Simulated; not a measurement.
# Ta6Au2, PBE: a self-consistent calculation at fixed positions

Program: an electronic-structure code (development build), plane waves with its own PAW datasets. The cell matches entry 1510309 of the Crystallography Open Database, at 1.020 times its volume per atom.

## Input

Lengths are in Å, energies in eV and positions fractional. Keys for the starting density, mixing and convergence are left out.

```yaml
crystal:
  lattice:
    - [5.254223, 0.0, 0.0]
    - [0.0, 5.254223, 0.0]
    - [0.0, 0.0, 5.254223]
  atoms:
    - { symbol: Ta, position: [0.25, 0.0, 0.5] }
    - { symbol: Ta, position: [0.5, 0.75, 0.0] }
    - { symbol: Ta, position: [0.75, 0.0, 0.5] }
    - { symbol: Ta, position: [0.5, 0.25, 0.0] }
    - { symbol: Ta, position: [0.0, 0.5, 0.75] }
    - { symbol: Ta, position: [0.0, 0.5, 0.25] }
    - { symbol: Au, position: [0.0, 0.0, 0.0] }
    - { symbol: Au, position: [0.5, 0.5, 0.5] }
kpoints:
  mp_grid: { grid: [4, 4, 4], shift: [0.0, 0.0, 0.0] }
magnetization:
  spin_polarized: false
scf:
  occupations: { method: fermi_dirac }
  lower_state_search: "off"
hamiltonian:
  pseudopotentials: { kind: paw }
  xc: pbe
basis:
  ecutwfc: 420
```

## Result

- Free energy: -85892.7908 eV per cell, -10736.5989 eV per atom (its zero depends on the PAW datasets)
- Energy extrapolated to zero smearing: -85892.6306 eV per cell
- Valence electrons: 116
- k-points at the start of the run: 10
- Spin: not polarised

Electrons near each atom are the smooth valence density's integral over a sphere (radii in Å: Ta 1.40, Au 1.40). The spheres may overlap, only waves up to 11 Å⁻¹ are summed, and the values aren't ionic charges.

| Atom | Electrons |
|---|---|
| Ta 1 | 11.26 |
| Ta 2 | 11.26 |
| Ta 3 | 11.26 |
| Ta 4 | 11.26 |
| Ta 5 | 11.26 |
| Ta 6 | 11.26 |
| Au 7 | 18.09 |
| Au 8 | 18.09 |

Long-wave Fourier components of the smooth valence density, as its integral over the cell times exp(-iG·r), in electrons:

| h k l | d, Å | Re | Im |
|---|---|---|---|
| 0 1 1 | 3.715 | 11.0 | 0.00 |
| 0 1 -1 | 3.715 | 11.0 | 0.00 |
| 1 0 1 | 3.715 | 11.0 | 0.00 |
| 1 0 -1 | 3.715 | 11.0 | 0.00 |
| 1 1 0 | 3.715 | 11.0 | 0.00 |
| 1 -1 0 | 3.715 | 11.0 | 0.00 |
| 0 0 2 | 2.627 | 31.7 | 0.00 |
| 0 2 0 | 2.627 | 31.7 | 0.00 |
| 2 0 0 | 2.627 | 31.7 | 0.00 |
| 0 1 2 | 2.350 | 18.3 | 0.00 |
| 0 1 -2 | 2.350 | 18.3 | 0.00 |
| 0 2 1 | 2.350 | -18.3 | 0.00 |
| 0 2 -1 | 2.350 | -18.3 | 0.00 |
| 1 0 2 | 2.350 | -18.3 | 0.00 |

This state isn't known to be the ground state.
